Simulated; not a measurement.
# Fe2GaNb, PBE: a self-consistent calculation at fixed positions

Program: an electronic-structure code (development build), plane waves with its own PAW datasets. The cell is disordered. It was generated, and needn't be a real material.

## Input

Lengths are in Å, energies in eV and positions fractional. Keys for the starting density, mixing and convergence are left out.

```yaml
crystal:
  lattice:
    - [4.304451, 0.14574, -0.309694]
    - [0.659363, 4.028824, -0.638103]
    - [-0.185904, 0.328015, 3.168414]
  atoms:
    - { symbol: Fe, position: [0.573389, 0.646473, 0.059226] }
    - { symbol: Fe, position: [0.031827, 0.770482, 0.454197] }
    - { symbol: Ga, position: [0.890333, 0.304524, 0.677285] }
    - { symbol: Nb, position: [0.335104, 0.202146, 0.276879] }
kpoints:
  mp_grid: { grid: [4, 5, 6], shift: [0.0, 0.0, 0.0] }
magnetization:
  spin_polarized: false
scf:
  occupations: { method: fermi_dirac }
  lower_state_search: "off"
hamiltonian:
  pseudopotentials: { kind: paw }
  xc: pbe
basis:
  ecutwfc: 420
```

## Result

- Free energy: -17293.7114 eV per cell, -4323.4278 eV per atom (its zero depends on the PAW datasets)
- Energy extrapolated to zero smearing: -17293.6130 eV per cell
- Valence electrons: 58
- k-points at the start of the run: 62
- Spin: not polarised

Electrons near each atom are the smooth valence density's integral over a sphere (radii in Å: Fe 1.40, Ga 1.40, Nb 1.40). The spheres may overlap, only waves up to 11 Å⁻¹ are summed, and the values aren't ionic charges.

| Atom | Electrons |
|---|---|
| Fe 1 | 16.12 |
| Fe 2 | 16.02 |
| Ga 3 | 12.99 |
| Nb 4 | 11.70 |

Long-wave Fourier components of the smooth valence density, as the integral over the cell of the density times exp(-iG·r), in electrons:

| h k l | d, Å | Re | Im |
|---|---|---|---|
| 1 0 0 | 4.200 | 4.68 | 2.16 |
| 0 1 0 | 4.043 | -7.18 | 5.22 |
| 1 1 0 | 3.250 | 2.18 | -7.66 |
| 0 0 1 | 3.163 | -5.68 | -6.35 |
| 1 0 -1 | 2.680 | -12.6 | -4.43 |
| 1 -1 0 | 2.662 | 5.48 | -5.85 |
| 0 1 -1 | 2.538 | -13.8 | 4.34 |
| 0 1 1 | 2.447 | 1.68 | 0.00 |
| 1 1 -1 | 2.417 | -8.66 | -20.6 |
| 1 0 1 | 2.397 | -27.5 | 13.0 |
| 1 1 1 | 2.142 | 4.74 | -8.60 |
| 2 0 0 | 2.100 | 12.8 | 0.15 |
| 1 -1 -1 | 2.087 | 17.4 | 21.6 |
| 2 1 0 | 2.035 | 15.2 | 14.7 |

This state isn't known to be the ground state. Spin polarisation was switched off, and a magnetic state may lie much lower.
